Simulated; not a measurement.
# B4Fe2Pd, PBE: a self-consistent calculation at fixed positions

Program: an electronic-structure code (development build), plane waves with its own PAW datasets. The cell is a known structure type with other elements put in, at an estimated volume. It was generated, and needn't be a real material.

## Input

Lengths are in Å, energies in eV and positions fractional. Keys for the starting density, mixing and convergence are left out.

```yaml
crystal:
  lattice:
    - [0.0, 0.0, 2.942764]
    - [3.084774, 0.0, 0.0]
    - [1.542387, 6.262248, -1.471382]
  atoms:
    - { symbol: B, position: [0.944, 0.556, 0.888] }
    - { symbol: B, position: [0.056, 0.444, 0.112] }
    - { symbol: B, position: [0.375, 0.625, 0.75] }
    - { symbol: B, position: [0.625, 0.375, 0.25] }
    - { symbol: Fe, position: [0.18, 0.82, 0.36] }
    - { symbol: Fe, position: [0.82, 0.18, 0.64] }
    - { symbol: Pd, position: [0.5, 0.0, 0.0] }
kpoints:
  mp_grid: { grid: [6, 6, 3], shift: [0.0, 0.5, 0.0] }
magnetization:
  spin_polarized: false
scf:
  occupations: { method: fermi_dirac }
  lower_state_search: "off"
hamiltonian:
  pseudopotentials: { kind: paw }
  xc: pbe
basis:
  ecutwfc: 420
```

## Result

- Free energy: -16553.9564 eV per cell, -2364.8509 eV per atom (its zero depends on the PAW datasets)
- Energy extrapolated to zero smearing: -16553.8238 eV per cell
- Valence electrons: 62
- k-points at the start of the run: 54
- Spin: not polarised

Electrons near each atom are the smooth valence density's integral over a sphere (radii in Å: B 1.15, Fe 1.40, Pd 1.40). The spheres may overlap, only waves up to 11 Å⁻¹ are summed, and the values aren't ionic charges.

| Atom | Electrons |
|---|---|
| B 1 | 4.11 |
| B 2 | 4.11 |
| B 3 | 3.38 |
| B 4 | 3.38 |
| Fe 5 | 16.11 |
| Fe 6 | 16.11 |
| Pd 7 | 18.32 |

Long-wave Fourier components of the smooth valence density, as its integral over the cell times exp(-iG·r), in electrons:

| h k l | d, Å | Re | Im |
|---|---|---|---|
| 0 0 1 | 6.262 | 1.19 | 0.00 |
| 0 0 2 | 3.131 | 5.14 | 0.00 |
| 0 1 0 | 2.995 | 16.6 | 0.00 |
| 0 1 1 | 2.995 | 16.6 | 0.00 |
| 1 0 0 | 2.865 | -0.88 | 0.00 |
| 1 0 -1 | 2.865 | -0.88 | 0.00 |
| 0 1 2 | 2.481 | -9.55 | 0.00 |
| 0 1 -1 | 2.481 | -9.55 | 0.00 |
| 1 0 1 | 2.405 | -26.2 | 0.00 |
| 1 0 -2 | 2.405 | -26.2 | 0.00 |
| 1 1 0 | 2.129 | 9.45 | 0.00 |
| 1 -1 -1 | 2.129 | 9.45 | 0.00 |
| 0 0 3 | 2.087 | 22.6 | 0.00 |
| 1 1 1 | 2.016 | -19.2 | 0.00 |

This state isn't known to be the ground state.
